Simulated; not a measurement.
# KZn4As3, a composed functional: a self-consistent calculation at fixed positions

Program: an electronic-structure code (development build), plane waves with its own PAW datasets. The cell is a known structure type with other elements put in, then strained and with its atoms displaced. It was generated, and needn't be a real material.

## Input

Lengths are in Å, energies in eV and positions fractional. Keys for the starting density, mixing and convergence are left out.

```yaml
crystal:
  lattice:
    - [2.240546, 3.764977, 0.001592]
    - [-2.103747, 3.685996, -0.08589]
    - [0.18422, -2.611516, 11.637466]
  atoms:
    - { symbol: K, position: [0.52006, 0.488087, 0.506846] }
    - { symbol: Zn, position: [0.08433, 0.087416, 0.270444] }
    - { symbol: Zn, position: [0.909287, 0.883596, 0.725365] }
    - { symbol: Zn, position: [0.318467, 0.293119, 0.902295] }
    - { symbol: Zn, position: [0.700198, 0.696409, 0.089236] }
    - { symbol: As, position: [0.209089, 0.252681, 0.683252] }
    - { symbol: As, position: [0.776659, 0.762043, 0.309422] }
    - { symbol: As, position: [0.028834, 0.947175, 0.996803] }
kpoints:
  mp_grid: { grid: [3, 3, 1], shift: [0, 0, 0] }
magnetization:
  spin_polarized: false
scf:
  occupations: { method: fermi_dirac }
hamiltonian:
  pseudopotentials: { kind: paw }
  xc: { exchange: pbe, correlation: pbe, exx: { coeff: 0.431 } }
basis:
  ecutwfc: 420
```

## Result

The hybrid ran on the mesh above. Its free energy and density were then corrected to a 5×5×2 mesh, by adding the change that a PBE run showed between the two meshes.

- Free energy: -29393.2641 eV per cell, -3674.1580 eV per atom (its zero depends on the PAW datasets)
- Valence electrons: 102
- k-points at the start of the run: 5
- Spin: not polarised

Electrons near each atom are the smooth valence density's integral over a sphere (radii in Å: K 1.40, Zn 1.40, As 1.40). The spheres may overlap, only waves up to 11 Å⁻¹ are summed, and the values aren't ionic charges.

| Atom | Electrons |
|---|---|
| K 1 | 7.88 |
| Zn 2 | 11.14 |
| Zn 3 | 11.18 |
| Zn 4 | 11.03 |
| Zn 5 | 11.01 |
| As 6 | 14.21 |
| As 7 | 14.17 |
| As 8 | 14.11 |

Long-wave Fourier components of the smooth valence density, as its integral over the cell times exp(-iG·r), in electrons:

| h k l | d, Å | Re | Im |
|---|---|---|---|
| 0 0 1 | 11.600 | 10.8 | 0.85 |
| 0 0 2 | 5.800 | -10.5 | -1.06 |
| 0 0 3 | 3.867 | 31.5 | 3.03 |
| 1 0 0 | 3.798 | 19.5 | -0.42 |
| 1 1 -1 | 3.711 | 19.3 | 3.34 |
| 1 0 -1 | 3.705 | -13.1 | -1.94 |
| 0 1 0 | 3.652 | 14.7 | 4.40 |
| 0 1 -1 | 3.644 | -10.1 | 6.29 |
| 1 1 0 | 3.623 | -12.5 | 2.58 |
| 1 0 1 | 3.522 | 27.3 | -2.01 |
| 1 1 -2 | 3.452 | 29.2 | -0.81 |
| 0 1 1 | 3.342 | 27.8 | 2.45 |
| 0 1 -2 | 3.324 | -14.4 | 0.18 |
| 1 0 -2 | 3.310 | -17.8 | -0.10 |

This state isn't known to be the ground state.
